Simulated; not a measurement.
# Ba4Te4, PBE: a self-consistent calculation at fixed positions

Program: an electronic-structure code (development build), plane waves with its own PAW datasets. The cell is strained, with displaced atoms. It was generated, and needn't be a real material.

## Input

Lengths are in Å, energies in eV and positions fractional. Keys for the starting density, mixing and convergence are left out.

```yaml
crystal:
  lattice:
    - [-3.494331, 3.480546, 6.972994]
    - [3.486126, -3.496863, 6.977049]
    - [3.49165, 3.490126, -0.00613]
  atoms:
    - { symbol: Ba, position: [0.004403, 0.021941, 0.050438] }
    - { symbol: Ba, position: [0.022597, 0.479258, 0.490123] }
    - { symbol: Ba, position: [0.521317, 0.913124, 0.467374] }
    - { symbol: Ba, position: [0.511809, 0.494555, 0.989767] }
    - { symbol: Te, position: [0.244091, 0.218273, 0.941848] }
    - { symbol: Te, position: [0.192905, 0.754709, 0.560317] }
    - { symbol: Te, position: [0.773843, 0.247729, 0.508671] }
    - { symbol: Te, position: [0.751787, 0.739208, 0.058981] }
kpoints:
  mp_grid: { grid: [3, 3, 4], shift: [0.0, 0.0, 0.5] }
magnetization:
  spin_polarized: false
scf:
  occupations: { method: gaussian, width: 0.0774 }
  lower_state_search: "off"
hamiltonian:
  pseudopotentials: { kind: paw }
  xc: pbe
basis:
  ecutwfc: 420
```

## Result

- Free energy: -51730.5935 eV per cell, -6466.3242 eV per atom (its zero depends on the PAW datasets)
- Energy extrapolated to zero smearing: -51730.5935 eV per cell
- Valence electrons: 104
- k-points at the start of the run: 18
- Spin: not polarised

Electrons near each atom are the smooth valence density's integral over a sphere (radii in Å: Ba 1.40, Te 1.40). The spheres may overlap, only waves up to 11 Å⁻¹ are summed, and the values aren't ionic charges.

| Atom | Electrons |
|---|---|
| Ba 1 | 7.41 |
| Ba 2 | 7.39 |
| Ba 3 | 7.40 |
| Ba 4 | 7.33 |
| Te 5 | 14.21 |
| Te 6 | 14.22 |
| Te 7 | 14.21 |
| Te 8 | 14.29 |

Long-wave Fourier components of the smooth valence density, as its integral over the cell times exp(-iG·r), in electrons:

| h k l | d, Å | Re | Im |
|---|---|---|---|
| 0 1 0 | 8.060 | 1.42 | 1.99 |
| 1 0 0 | 8.054 | 8.24 | 1.07 |
| 1 1 0 | 6.975 | 0.04 | -6.15 |
| 0 0 1 | 4.937 | -0.99 | 2.23 |
| 1 -1 0 | 4.935 | 2.45 | -0.27 |
| 1 0 -1 | 4.212 | -17.9 | -1.57 |
| 0 1 -1 | 4.212 | -3.56 | -0.58 |
| 0 1 1 | 4.208 | 6.68 | -3.32 |
| 1 2 0 | 4.208 | -6.55 | -6.94 |
| 1 0 1 | 4.206 | 6.78 | -0.62 |
| 2 1 0 | 4.205 | 8.21 | 3.69 |
| 1 1 -1 | 4.034 | -22.4 | -9.16 |
| 0 2 0 | 4.030 | -28.3 | -0.87 |
| 2 0 0 | 4.027 | -23.2 | -8.82 |

This state isn't known to be the ground state.
